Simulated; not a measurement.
# SnMn3, a composed functional: a self-consistent calculation at fixed positions

Program: an electronic-structure code (development build), plane waves with its own PAW datasets. The cell is a known structure type with other elements put in, at an estimated volume. It was generated, and needn't be a real material.

## Input

Lengths are in Å, energies in eV and positions fractional. Keys for the starting density, mixing and convergence are left out.

```yaml
crystal:
  lattice:
    - [4.01058, 0.0, 0.0]
    - [0.0, 4.01058, 0.0]
    - [0.0, 0.0, 4.01058]
  atoms:
    - { symbol: Sn, position: [0.0, 0.0, 0.0] }
    - { symbol: Mn, position: [0.0, 0.5, 0.5] }
    - { symbol: Mn, position: [0.5, 0.0, 0.5] }
    - { symbol: Mn, position: [0.5, 0.5, 0.0] }
kpoints:
  mp_grid: { grid: [5, 5, 5], shift: [0.5, 0.5, 0.5] }
magnetization:
  spin_polarized: false
scf:
  occupations: { method: fermi_dirac }
  lower_state_search: "off"
hamiltonian:
  pseudopotentials: { kind: paw }
  xc: { exchange: { b88: 0.68, slater: 0.32 }, correlation: lyp }
basis:
  ecutwfc: 420
```

## Result

- Free energy: -17597.6619 eV per cell, -4399.4155 eV per atom (its zero depends on the PAW datasets)
- Energy extrapolated to zero smearing: -17597.4208 eV per cell
- Valence electrons: 59
- k-points at the start of the run: 10
- Spin: not polarised

Electrons near each atom are the smooth valence density's integral over a sphere (radii in Å: Sn 1.40, Mn 1.40). The spheres may overlap, only waves up to 11 Å⁻¹ are summed, and the values aren't ionic charges.

| Atom | Electrons |
|---|---|
| Sn 1 | 12.43 |
| Mn 2 | 14.33 |
| Mn 3 | 14.33 |
| Mn 4 | 14.33 |

Long-wave Fourier components of the smooth valence density, as its integral over the cell times exp(-iG·r), in electrons:

| h k l | d, Å | Re | Im |
|---|---|---|---|
| 0 0 1 | 4.011 | -2.04 | 0.00 |
| 0 1 0 | 4.011 | -2.04 | 0.00 |
| 1 0 0 | 4.011 | -2.04 | 0.00 |
| 0 1 1 | 2.836 | -2.25 | 0.00 |
| 0 1 -1 | 2.836 | -2.25 | 0.00 |
| 1 0 1 | 2.836 | -2.25 | 0.00 |
| 1 0 -1 | 2.836 | -2.25 | 0.00 |
| 1 1 0 | 2.836 | -2.25 | 0.00 |
| 1 -1 0 | 2.836 | -2.25 | 0.00 |
| 1 1 1 | 2.316 | 32.0 | 0.00 |
| 1 1 -1 | 2.316 | 32.0 | 0.00 |
| 1 -1 1 | 2.316 | 32.0 | 0.00 |
| 1 -1 -1 | 2.316 | 32.0 | 0.00 |
| 0 0 2 | 2.005 | 27.7 | 0.00 |

This state isn't known to be the ground state.
